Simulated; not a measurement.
# Ni2Bi4, r2SCAN: a self-consistent calculation at fixed positions

Program: an electronic-structure code (development build), plane waves with its own PAW datasets. The cell is strained, with displaced atoms. It was generated, and needn't be a real material.

## Input

Lengths are in Å, energies in eV and positions fractional. Keys for the starting density, mixing and convergence are left out.

```yaml
crystal:
  lattice:
    - [-0.015054, 3.978627, 0.006052]
    - [6.33521, -2.013167, -0.011376]
    - [1.045373, -0.012018, -5.367743]
  atoms:
    - { symbol: Ni, position: [0.220265, 0.490956, 0.579671] }
    - { symbol: Ni, position: [0.788497, 0.502866, 0.366713] }
    - { symbol: Bi, position: [0.370814, 0.815902, 0.317489] }
    - { symbol: Bi, position: [0.551986, 0.13068, 0.671401] }
    - { symbol: Bi, position: [0.208689, 0.267071, 0.207743] }
    - { symbol: Bi, position: [0.831066, 0.673328, 0.773196] }
kpoints:
  mp_grid: { grid: [5, 3, 4], shift: [0.0, 0.0, 0.0] }
magnetization:
  spin_polarized: false
scf:
  occupations: { method: fermi_dirac }
  lower_state_search: "off"
hamiltonian:
  pseudopotentials: { kind: paw }
  xc: r2scan
basis:
  ecutwfc: 500
```

## Result

- Free energy: -61332.5041 eV per cell, -10222.0840 eV per atom (its zero depends on the PAW datasets)
- Energy extrapolated to zero smearing: -61332.4592 eV per cell
- Valence electrons: 96
- k-points at the start of the run: 31
- Spin: not polarised

Electrons near each atom are the smooth valence density's integral over a sphere (radii in Å: Ni 1.38, Bi 1.40). The spheres may overlap, only waves up to 11 Å⁻¹ are summed, and the values aren't ionic charges.

| Atom | Electrons |
|---|---|
| Ni 1 | 18.32 |
| Ni 2 | 18.14 |
| Bi 3 | 13.07 |
| Bi 4 | 12.90 |
| Bi 5 | 12.90 |
| Bi 6 | 12.95 |

Long-wave Fourier components of the smooth valence density, as its integral over the cell times exp(-iG·r), in electrons:

| h k l | d, Å | Re | Im |
|---|---|---|---|
| 0 1 0 | 6.209 | -27.0 | 0.31 |
| 0 0 1 | 5.366 | -31.0 | -4.39 |
| 0 1 1 | 4.512 | 14.7 | 1.64 |
| 1 -1 0 | 3.796 | -8.63 | -5.74 |
| 1 0 0 | 3.781 | -2.30 | -5.01 |
| 0 1 -1 | 3.721 | 20.3 | -3.76 |
| 1 -1 -1 | 3.193 | 14.1 | -1.73 |
| 1 0 1 | 3.175 | -3.42 | 2.15 |
| 0 2 0 | 3.105 | 9.00 | -6.05 |
| 1 0 -1 | 3.013 | 7.87 | 4.06 |
| 1 -1 1 | 3.013 | 11.2 | -3.30 |
| 0 2 1 | 2.944 | -2.33 | 3.43 |
| 1 -2 0 | 2.878 | -9.57 | 5.94 |
| 1 1 0 | 2.859 | -21.7 | -0.95 |

This state isn't known to be the ground state.
